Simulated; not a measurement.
# Fe2Cl4, a composed functional: a self-consistent calculation at fixed positions

Program: an electronic-structure code (development build), plane waves with its own PAW datasets. The cell is strained, with displaced atoms. It was generated, and needn't be a real material.

## Input

Lengths are in Å, energies in eV and positions fractional. Keys for the starting density, mixing and convergence are left out.

```yaml
crystal:
  lattice:
    - [5.57308, 3.156404, -0.018099]
    - [-1.876709, 1.051221, 5.844889]
    - [1.844633, -3.133783, -0.013449]
  atoms:
    - { symbol: Fe, position: [0.012546, 0.951206, 0.962039] }
    - { symbol: Fe, position: [0.538194, 0.950946, 0.497784] }
    - { symbol: Cl, position: [0.29603, 0.762483, 0.942941] }
    - { symbol: Cl, position: [0.766145, 0.767471, 0.366563] }
    - { symbol: Cl, position: [0.217837, 0.21384, 0.707563] }
    - { symbol: Cl, position: [0.703729, 0.285207, 0.131764] }
kpoints:
  mp_grid: { grid: [3, 3, 5], shift: [0.5, 0.0, 0.5] }
magnetization:
  spin_polarized: false
scf:
  occupations: { method: gaussian, width: 0.2614 }
  lower_state_search: "off"
hamiltonian:
  pseudopotentials: { kind: paw }
  xc: { exchange: r2scan, correlation: pbesol }
basis:
  ecutwfc: 500
```

## Result

- Free energy: -13327.3177 eV per cell, -2221.2196 eV per atom (its zero depends on the PAW datasets)
- Energy extrapolated to zero smearing: -13327.3176 eV per cell
- Valence electrons: 60
- k-points at the start of the run: 23
- Spin: not polarised

Electrons near each atom are the smooth valence density's integral over a sphere (radii in Å: Fe 1.40, Cl 1.28). The spheres may overlap, only waves up to 11 Å⁻¹ are summed, and the values aren't ionic charges.

| Atom | Electrons |
|---|---|
| Fe 1 | 15.16 |
| Fe 2 | 15.50 |
| Cl 3 | 6.26 |
| Cl 4 | 6.48 |
| Cl 5 | 6.22 |
| Cl 6 | 6.15 |

Long-wave Fourier components of the smooth valence density, as the integral over the cell of the density times exp(-iG·r), in electrons:

| h k l | d, Å | Re | Im |
|---|---|---|---|
| 1 0 0 | 6.293 | -1.25 | 2.37 |
| 0 1 0 | 5.835 | 28.3 | 8.68 |
| 1 -1 0 | 4.739 | 1.76 | 0.38 |
| 1 1 0 | 3.931 | -0.08 | -0.33 |
| 0 1 -1 | 3.478 | -2.94 | -4.68 |
| 0 0 1 | 3.464 | 2.48 | 2.05 |
| 2 0 0 | 3.147 | 8.51 | -8.00 |
| 1 -1 1 | 3.138 | 11.0 | -6.25 |
| 1 0 -1 | 3.088 | 10.1 | -9.85 |
| 2 -1 0 | 3.013 | 23.2 | -12.5 |
| 1 0 1 | 2.984 | 29.6 | -2.17 |
| 1 1 -1 | 2.958 | 28.2 | 1.29 |
| 0 2 0 | 2.917 | 5.62 | 14.3 |
| 1 -2 0 | 2.857 | 5.18 | 1.90 |

This state isn't known to be the ground state. Spin polarisation was switched off, and a magnetic state may lie much lower.
